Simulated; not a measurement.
# TbP, PBE: a self-consistent calculation at fixed positions

Program: an electronic-structure code (development build), plane waves with its own PAW datasets. The cell matches entry 9008736 of the Crystallography Open Database, at 0.995 times its volume per atom.

## Input

Lengths are in Å, energies in eV and positions fractional. Keys for the starting density, mixing and convergence are left out.

```yaml
crystal:
  lattice:
    - [0.0, 2.838752, 2.838752]
    - [2.838752, 0.0, 2.838752]
    - [2.838752, 2.838752, 0.0]
  atoms:
    - { symbol: Tb, position: [0.0, 0.0, 0.0] }
    - { symbol: P, position: [0.5, 0.5, 0.5] }
kpoints:
  mp_grid: { grid: [6, 6, 6], shift: [0.0, 0.0, 0.0] }
magnetization:
  spin_polarized: false
scf:
  occupations: { method: fermi_dirac }
  lower_state_search: "off"
hamiltonian:
  pseudopotentials: { kind: paw }
  xc: pbe
basis:
  ecutwfc: 420
```

## Result

- Free energy: -10697.2386 eV per cell, -5348.6193 eV per atom (its zero depends on the PAW datasets)
- Energy extrapolated to zero smearing: -10696.8379 eV per cell
- Valence electrons: 24
- k-points at the start of the run: 16
- Spin: not polarised

Electrons near each atom are the smooth valence density's integral over a sphere (radii in Å: Tb 1.40, P 1.39). The spheres may overlap, only waves up to 11 Å⁻¹ are summed, and the values aren't ionic charges.

| Atom | Electrons |
|---|---|
| Tb 1 | 16.85 |
| P 2 | 4.57 |

Long-wave Fourier components of the smooth valence density, as its integral over the cell times exp(-iG·r), in electrons:

| h k l | d, Å | Re | Im |
|---|---|---|---|
| 0 0 1 | 3.278 | 10.2 | 0.00 |
| 0 1 0 | 3.278 | 10.2 | 0.00 |
| 1 0 0 | 3.278 | 10.2 | 0.00 |
| 1 1 1 | 3.278 | 10.2 | 0.00 |
| 0 1 1 | 2.839 | 12.7 | 0.00 |
| 1 0 1 | 2.839 | 12.7 | 0.00 |
| 1 1 0 | 2.839 | 12.7 | 0.00 |
| 1 2 1 | 2.007 | 8.02 | 0.00 |
| 2 1 1 | 2.007 | 8.02 | 0.00 |
| 0 1 -1 | 2.007 | 8.02 | 0.00 |
| 1 0 -1 | 2.007 | 8.02 | 0.00 |
| 1 1 2 | 2.007 | 8.02 | 0.00 |
| 1 -1 0 | 2.007 | 8.02 | 0.00 |
| 0 1 2 | 1.712 | 6.14 | 0.00 |

This state isn't known to be the ground state.
